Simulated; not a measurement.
# Ho2As2, PBE: a self-consistent calculation at fixed positions

Program: an electronic-structure code (development build), plane waves with its own PAW datasets. The cell is strained, with displaced atoms. It was generated, and needn't be a real material.

## Input

Lengths are in Å, energies in eV and positions fractional. Keys for the starting density, mixing and convergence are left out.

```yaml
crystal:
  lattice:
    - [-2.898823, 5.517695, 2.853396]
    - [2.813488, 0.006152, 2.755758]
    - [2.863962, 2.763578, -0.044322]
  atoms:
    - { symbol: Ho, position: [0.236184, 0.737121, 0.496006] }
    - { symbol: Ho, position: [0.748819, 0.253808, 0.444612] }
    - { symbol: As, position: [0.980133, 0.018576, 0.995849] }
    - { symbol: As, position: [0.492278, 0.484283, 0.981025] }
kpoints:
  mp_grid: { grid: [3, 5, 6], shift: [0.0, 0.0, 0.5] }
magnetization:
  spin_polarized: false
scf:
  occupations: { method: fermi_dirac }
  lower_state_search: "off"
hamiltonian:
  pseudopotentials: { kind: paw }
  xc: pbe
basis:
  ecutwfc: 420
```

## Result

- Free energy: -32350.9400 eV per cell, -8087.7350 eV per atom (its zero depends on the PAW datasets)
- Energy extrapolated to zero smearing: -32350.2997 eV per cell
- Valence electrons: 72
- k-points at the start of the run: 45
- Spin: not polarised

Electrons near each atom are the smooth valence density's integral over a sphere (radii in Å: Ho 1.40, As 1.40). The spheres may overlap, only waves up to 11 Å⁻¹ are summed, and the values aren't ionic charges.

| Atom | Electrons |
|---|---|
| Ho 1 | 19.02 |
| Ho 2 | 19.08 |
| As 3 | 14.35 |
| As 4 | 14.26 |

Long-wave Fourier components of the smooth valence density, as its integral over the cell times exp(-iG·r), in electrons:

| h k l | d, Å | Re | Im |
|---|---|---|---|
| 1 0 0 | 6.548 | 1.40 | 1.12 |
| 0 1 1 | 3.403 | -2.91 | -4.07 |
| 1 0 1 | 3.354 | 3.50 | 0.63 |
| 0 1 0 | 3.348 | -1.54 | -2.40 |
| 0 0 1 | 3.276 | -6.50 | -3.72 |
| 2 0 0 | 3.274 | -7.46 | 1.00 |
| 1 1 1 | 3.210 | -6.55 | -4.20 |
| 1 -1 0 | 3.201 | -7.50 | 1.48 |
| 1 -1 -1 | 2.859 | 44.7 | -3.86 |
| 1 1 0 | 2.801 | 44.8 | 3.43 |
| 2 0 1 | 2.760 | 42.8 | 11.7 |
| 1 0 -1 | 2.635 | -4.91 | 2.25 |
| 2 -1 0 | 2.559 | -1.23 | 3.21 |
| 2 1 1 | 2.545 | 1.03 | -1.14 |

This state isn't known to be the ground state.
